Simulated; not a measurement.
# Os2O7TiLa, a composed functional: a self-consistent calculation at fixed positions

Program: an electronic-structure code (development build), plane waves with its own PAW datasets. The cell is a stack of two films. It was generated, and needn't be a real material.

## Input

Lengths are in Å, energies in eV and positions fractional. Keys for the starting density, mixing and convergence are left out.

```yaml
crystal:
  lattice:
    - [3.562821, 0.009025, 0.000187]
    - [0.010697, 4.244085, -0.019164]
    - [0.000473, -0.040873, 9.015504]
  atoms:
    - { symbol: Os, position: [0.249854, 0.659528, 0.353144] }
    - { symbol: Os, position: [0.711931, 0.180832, 0.114105] }
    - { symbol: O, position: [0.249665, 0.989632, 0.036719] }
    - { symbol: O, position: [0.7769, 0.892119, 0.269563] }
    - { symbol: O, position: [0.293871, 0.36131, 0.201065] }
    - { symbol: O, position: [0.786752, 0.482195, 0.461897] }
    - { symbol: O, position: [0.938018, 0.941451, 0.827496] }
    - { symbol: O, position: [0.469027, 0.921745, 0.603904] }
    - { symbol: O, position: [0.967798, 0.422628, 0.596293] }
    - { symbol: Ti, position: [0.973577, 0.920378, 0.587366] }
    - { symbol: La, position: [0.459099, 0.415568, 0.830763] }
kpoints:
  mp_grid: { grid: [5, 4, 2], shift: [0.5, 0.0, 0.5] }
magnetization:
  spin_polarized: false
scf:
  occupations: { method: fermi_dirac }
  lower_state_search: "off"
hamiltonian:
  pseudopotentials: { kind: paw }
  xc: { exchange: r2scan, correlation: pbe }
total_charge: 1
basis:
  ecutwfc: 500
```

## Result

- Free energy: -35545.3877 eV per cell, -3231.3989 eV per atom (its zero depends on the PAW datasets)
- Energy extrapolated to zero smearing: -35545.2977 eV per cell
- Valence electrons: 96
- k-points at the start of the run: 20
- Spin: not polarised

Electrons near each atom are the smooth valence density's integral over a sphere (radii in Å: Os 1.40, O 0.95, Ti 1.40, La 1.40). The spheres may overlap, only waves up to 11 Å⁻¹ are summed, and the values aren't ionic charges.

| Atom | Electrons |
|---|---|
| Os 1 | 14.93 |
| Os 2 | 15.22 |
| O 3 | 5.63 |
| O 4 | 5.70 |
| O 5 | 5.84 |
| O 6 | 5.82 |
| O 7 | 5.56 |
| O 8 | 5.86 |
| O 9 | 5.86 |
| Ti 10 | 12.00 |
| La 11 | 8.04 |

Long-wave Fourier components of the smooth valence density, as its integral over the cell times exp(-iG·r), in electrons:

| h k l | d, Å | Re | Im |
|---|---|---|---|
| 0 0 1 | 9.015 | -8.12 | -9.45 |
| 0 0 2 | 4.508 | -0.76 | -10.1 |
| 0 1 0 | 4.244 | 7.04 | 1.52 |
| 0 1 -1 | 3.853 | 10.0 | -22.9 |
| 0 1 1 | 3.826 | 7.73 | -12.6 |
| 1 0 0 | 3.563 | 5.58 | 1.39 |
| 1 0 1 | 3.314 | -12.4 | 6.92 |
| 1 0 -1 | 3.313 | -7.24 | -3.83 |
| 0 1 -2 | 3.104 | 17.4 | 13.8 |
| 0 1 2 | 3.076 | -11.2 | -17.1 |
| 0 0 3 | 3.005 | -3.21 | 5.13 |
| 1 0 2 | 2.795 | 13.0 | 0.45 |
| 1 0 -2 | 2.795 | -5.66 | 4.47 |
| 1 1 0 | 2.736 | 12.9 | 12.6 |

This state isn't known to be the ground state.
